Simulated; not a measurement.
# Au4O6K4, a composed functional: a self-consistent calculation at fixed positions

Program: an electronic-structure code (development build), plane waves with its own PAW datasets. The cell is a known structure type with other elements put in, then strained and with its atoms displaced. It was generated, and needn't be a real material.

## Input

Lengths are in Å, energies in eV and positions fractional. Keys for the starting density, mixing and convergence are left out.

```yaml
crystal:
  lattice:
    - [6.20373, -0.028193, -0.004811]
    - [-0.029538, 6.465602, 0.068775]
    - [-2.795594, 0.07324, 5.72789]
  atoms:
    - { symbol: Au, position: [0.302217, 0.14316, 0.057955] }
    - { symbol: Au, position: [0.663039, 0.599547, 0.394888] }
    - { symbol: Au, position: [0.64954, 0.930358, 0.945208] }
    - { symbol: Au, position: [0.369951, 0.387376, 0.560521] }
    - { symbol: O, position: [0.388831, 0.415781, 0.266883] }
    - { symbol: O, position: [0.614845, 0.87351, 0.243679] }
    - { symbol: O, position: [0.582465, 0.633386, 0.759232] }
    - { symbol: O, position: [0.428609, 0.099313, 0.779926] }
    - { symbol: K, position: [0.156247, 0.85824, 0.43656] }
    - { symbol: K, position: [0.838338, 0.356352, 0.082265] }
    - { symbol: K, position: [0.840708, 0.13618, 0.617281] }
    - { symbol: K, position: [0.217216, 0.646009, 0.962885] }
    - { symbol: O, position: [0.039536, 0.005003, 0.996087] }
    - { symbol: O, position: [0.97793, 0.477501, 0.439055] }
kpoints:
  mp_grid: { grid: [3, 3, 3], shift: [0.0, 0.5, 0.5] }
magnetization:
  spin_polarized: false
scf:
  occupations: { method: gaussian, width: 0.0207 }
  lower_state_search: "off"
hamiltonian:
  pseudopotentials: { kind: paw }
  xc: { exchange: { rpbe: 0.63, rpw86: 0.37 }, correlation: vwn5 }
basis:
  ecutwfc: 420
```

## Result

- Free energy: -62852.0815 eV per cell, -4489.4344 eV per atom (its zero depends on the PAW datasets)
- Energy extrapolated to zero smearing: -62852.0789 eV per cell
- Valence electrons: 148
- k-points at the start of the run: 14
- Spin: not polarised

Electrons near each atom are the smooth valence density's integral over a sphere (radii in Å: Au 1.40, O 0.95, K 1.40). The spheres may overlap, only waves up to 11 Å⁻¹ are summed, and the values aren't ionic charges.

| Atom | Electrons |
|---|---|
| Au 1 | 18.44 |
| Au 2 | 18.30 |
| Au 3 | 18.63 |
| Au 4 | 18.09 |
| O 5 | 5.81 |
| O 6 | 5.69 |
| O 7 | 5.57 |
| O 8 | 5.89 |
| K 9 | 7.90 |
| K 10 | 8.06 |
| K 11 | 7.99 |
| K 12 | 8.00 |
| O 13 | 5.87 |
| O 14 | 5.66 |

Long-wave Fourier components of the smooth valence density, as its integral over the cell times exp(-iG·r), in electrons:

| h k l | d, Å | Re | Im |
|---|---|---|---|
| 0 1 0 | 6.464 | -0.45 | -5.80 |
| 0 0 1 | 5.725 | 5.30 | -6.07 |
| 1 0 0 | 5.573 | -28.4 | -1.20 |
| 1 0 -1 | 5.332 | -0.67 | -0.21 |
| 0 1 1 | 4.332 | 42.3 | 7.63 |
| 0 1 -1 | 4.241 | 33.9 | -12.8 |
| 1 1 0 | 4.223 | -15.4 | -1.43 |
| 1 -1 0 | 4.219 | 24.4 | 2.22 |
| 1 -1 -1 | 4.152 | -6.14 | 11.6 |
| 1 1 -1 | 4.076 | -5.22 | -6.30 |
| 1 0 1 | 3.329 | 1.53 | -7.07 |
| 0 2 0 | 3.232 | 18.9 | -1.53 |
| 1 0 -2 | 3.175 | 26.9 | -7.27 |
| 2 0 -1 | 3.097 | -4.13 | -14.0 |

This state isn't known to be the ground state.
